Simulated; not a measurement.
# Fe2Cl4, PBE +U: a self-consistent calculation at fixed positions

Program: an electronic-structure code (development build), plane waves with its own PAW datasets. The cell is a known structure type with other elements put in, at an estimated volume. It was generated, and needn't be a real material.

## Input

Lengths are in Å, energies in eV and positions fractional. Keys for the starting density, mixing and convergence are left out.

```yaml
crystal:
  lattice:
    - [5.83878445, 0.0, 0.0]
    - [0.0, 5.83878445, 0.0]
    - [0.0, 0.0, 3.83813475]
  atoms:
    - { symbol: Fe, position: [0.0, 0.0, 0.0], spin: 4.0 }
    - { symbol: Fe, position: [0.5, 0.5, 0.5], spin: 4.0 }
    - { symbol: Cl, position: [0.304, 0.304, 0.0] }
    - { symbol: Cl, position: [0.696, 0.696, 0.0] }
    - { symbol: Cl, position: [0.804, 0.196, 0.5] }
    - { symbol: Cl, position: [0.196, 0.804, 0.5] }
kpoints:
  mp_grid: { grid: [3, 3, 5], shift: [0.5, 0.5, 0.5] }
magnetization:
  spin_polarized: true
scf:
  occupations: { method: fermi_dirac }
  lower_state_search: full
hamiltonian:
  pseudopotentials: { kind: paw }
  xc: pbe
  hubbard:
    projectors: all-electron-ortho-atomic
    sites: [{ species: Fe, l: d, u_eff: 6.73 }]
basis:
  ecutwfc: 420
```

## Result

- Free energy: -13280.7433 eV per cell, -2213.4572 eV per atom (its zero depends on the PAW datasets)
- Energy extrapolated to zero smearing: -13280.7433 eV per cell
- Valence electrons: 60
- k-points at the start of the run: 23 (the crystal's symmetry wasn't imposed)
- Spin: collinear
- Total spin moment of the cell: about 0.0 μB

Electrons near each atom are the smooth valence density's integral over a sphere (radii in Å: Fe 1.40, Cl 1.28). The spheres may overlap, only waves up to 11 Å⁻¹ are summed, and the values aren't ionic charges. The spin moments are the program's own, from other spheres that don't overlap.

| Atom | Electrons | Spin moment, μB |
|---|---|---|
| Fe 1 | 14.91 | -3.67 |
| Fe 2 | 14.91 | 3.67 |
| Cl 3 | 6.28 | 0.01 |
| Cl 4 | 6.28 | 0.01 |
| Cl 5 | 6.28 | -0.01 |
| Cl 6 | 6.28 | -0.01 |

Long-wave Fourier components of the smooth valence density, as the integral over the cell of the density times exp(-iG·r), in electrons:

| h k l | d, Å | Re | Im |
|---|---|---|---|
| 1 1 0 | 4.129 | 27.8 | 0.00 |
| 1 -1 0 | 4.129 | 27.8 | 0.00 |
| 0 1 1 | 3.207 | 18.1 | 0.00 |
| 0 1 -1 | 3.207 | 18.1 | 0.00 |
| 1 0 1 | 3.207 | 18.1 | 0.00 |
| 1 0 -1 | 3.207 | 18.1 | 0.00 |
| 0 2 0 | 2.919 | 11.7 | 0.00 |
| 2 0 0 | 2.919 | 11.7 | 0.00 |
| 1 1 1 | 2.811 | -11.3 | 0.00 |
| 1 1 -1 | 2.811 | -11.3 | 0.00 |
| 1 -1 1 | 2.811 | 11.3 | 0.00 |
| 1 -1 -1 | 2.811 | 11.3 | 0.00 |
| 1 2 0 | 2.611 | 6.82 | 0.00 |
| 1 -2 0 | 2.611 | -6.82 | 0.00 |

This state isn't known to be the ground state.
